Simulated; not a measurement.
# NH3, a composed functional: a self-consistent calculation at fixed positions

Program: an electronic-structure code (development build), plane waves with its own PAW datasets. The system is an isolated atom, molecule or cluster in a periodic box.

## Input

Lengths are in Å, energies in eV and positions fractional. Keys for the starting density, mixing and convergence are left out.

```yaml
crystal:
  lattice:
    - [10.777065, 0.0, 0.0]
    - [0.0, 9.737671, 0.0]
    - [0.0, 0.0, 10.914252]
  atoms:
    - { symbol: "N", position: [0.517307588, 0.522841892, 0.492563567] }
    - { symbol: H, position: [0.55204674, 0.49350286, 0.574280588] }
    - { symbol: H, position: [0.431138619, 0.484184818, 0.485923947] }
    - { symbol: H, position: [0.568861381, 0.477158108, 0.425719412] }
kpoints:
  mp_grid: { grid: [1, 1, 1], shift: [0, 0, 0] }
magnetization:
  spin_polarized: false
scf:
  occupations: { method: fermi_dirac }
hamiltonian:
  pseudopotentials: { kind: paw }
  xc:
    exchange: pbe
    correlation: pbe
    exx: { coeff: 0.184, omega: 0.143 }
basis:
  ecutwfc: 420
```

## Result

- Free energy: -432.6521 eV per cell, -108.1630 eV per atom (its zero depends on the PAW datasets)
- Valence electrons: 8
- k-points at the start of the run: 1
- Spin: not polarised

Electrons near each atom are the smooth valence density's integral over a sphere (radii in Å: N 1.02, H 0.66). The spheres may overlap, only waves up to 11 Å⁻¹ are summed, and the values aren't ionic charges.

| Atom | Electrons |
|---|---|
| N 1 | 5.47 |
| H 2 | 0.98 |
| H 3 | 0.99 |
| H 4 | 0.96 |

Long-wave Fourier components of the smooth valence density, as its integral over the cell times exp(-iG·r), in electrons:

| h k l | d, Å | Re | Im |
|---|---|---|---|
| 0 0 1 | 10.914 | -7.57 | -0.33 |
| 1 0 0 | 10.777 | -7.52 | 0.83 |
| 0 1 0 | 9.738 | -7.53 | 0.59 |
| 1 0 1 | 7.669 | 7.16 | -0.46 |
| 1 0 -1 | 7.669 | 7.09 | -1.05 |
| 0 1 1 | 7.266 | 7.14 | -0.28 |
| 0 1 -1 | 7.266 | 7.13 | -0.88 |
| 1 1 0 | 7.225 | 7.02 | -1.37 |
| 1 -1 0 | 7.225 | 7.15 | -0.21 |
| 1 1 1 | 6.025 | -6.69 | 1.00 |
| 1 1 -1 | 6.025 | -6.62 | 1.56 |
| 1 -1 1 | 6.025 | -6.80 | -0.12 |
| 1 -1 -1 | 6.025 | -6.76 | 0.41 |
| 0 0 2 | 5.457 | 6.43 | 0.58 |

This state isn't known to be the ground state.
